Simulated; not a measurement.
# O2C2NH5, B3LYP: a self-consistent calculation at fixed positions

Program: an electronic-structure code (development build), plane waves with its own PAW datasets. The system is an isolated atom, molecule or cluster in a periodic box.

## Input

Lengths are in Å, energies in eV and positions fractional. Keys for the starting density, mixing and convergence are left out.

```yaml
crystal:
  lattice:
    - [14.146345, 0.0, 0.0]
    - [0.0, 14.813079, 0.0]
    - [0.0, 0.0, 13.159135]
  atoms:
    - { symbol: O, position: [0.551721278, 0.536812984, 0.525094945] }
    - { symbol: C, position: [0.466083918, 0.57267062, 0.497123878] }
    - { symbol: O, position: [0.402656803, 0.499544653, 0.471038312] }
    - { symbol: C, position: [0.543210557, 0.436398288, 0.492277095] }
    - { symbol: "N", position: [0.457731595, 0.433309642, 0.440771856] }
    - { symbol: H, position: [0.4383522, 0.614685509, 0.567135528] }
    - { symbol: H, position: [0.480534459, 0.615466711, 0.432864472] }
    - { symbol: H, position: [0.597343197, 0.427073336, 0.438520953] }
    - { symbol: H, position: [0.547124743, 0.401637203, 0.558048846] }
    - { symbol: H, position: [0.425010562, 0.384533289, 0.475705759] }
kpoints:
  mp_grid: { grid: [1, 1, 1], shift: [0, 0, 0] }
magnetization:
  spin_polarized: false
scf:
  occupations: { method: fermi_dirac, width: 0.0124 }
hamiltonian:
  pseudopotentials: { kind: paw }
  xc: b3lyp
basis:
  ecutwfc: 420
```

## Result

- Free energy: -2104.5734 eV per cell, -210.4573 eV per atom (its zero depends on the PAW datasets)
- Valence electrons: 30
- k-points at the start of the run: 1
- Spin: not polarised

Electrons near each atom are the smooth valence density's integral over a sphere (radii in Å: O 0.95, C 1.06, N 1.02, H 0.66). The spheres may overlap, only waves up to 11 Å⁻¹ are summed, and the values aren't ionic charges.

| Atom | Electrons |
|---|---|
| O 1 | 5.93 |
| C 2 | 4.92 |
| O 3 | 6.10 |
| C 4 | 4.91 |
| N 5 | 5.94 |
| H 6 | 0.79 |
| H 7 | 0.92 |
| H 8 | 0.94 |
| H 9 | 1.01 |
| H 10 | 1.08 |

Long-wave Fourier components of the smooth valence density, as its integral over the cell times exp(-iG·r), in electrons:

| h k l | d, Å | Re | Im |
|---|---|---|---|
| 0 1 0 | 14.813 | -27.2 | -0.72 |
| 1 0 0 | 14.146 | -27.2 | -2.67 |
| 0 0 1 | 13.159 | -28.4 | -2.41 |
| 1 1 0 | 10.231 | 24.8 | 3.07 |
| 1 -1 0 | 10.231 | 24.4 | 1.87 |
| 0 1 1 | 9.838 | 24.8 | 2.78 |
| 0 1 -1 | 9.838 | 26.9 | -1.60 |
| 1 0 1 | 9.635 | 24.5 | 4.60 |
| 1 0 -1 | 9.635 | 27.0 | 0.39 |
| 1 1 1 | 8.077 | -21.3 | -4.53 |
| 1 1 -1 | 8.077 | -25.7 | -1.06 |
| 1 -1 1 | 8.077 | -22.9 | -3.90 |
| 1 -1 -1 | 8.077 | -23.4 | 0.24 |
| 0 2 0 | 7.407 | 20.1 | 1.26 |

This state isn't known to be the ground state.
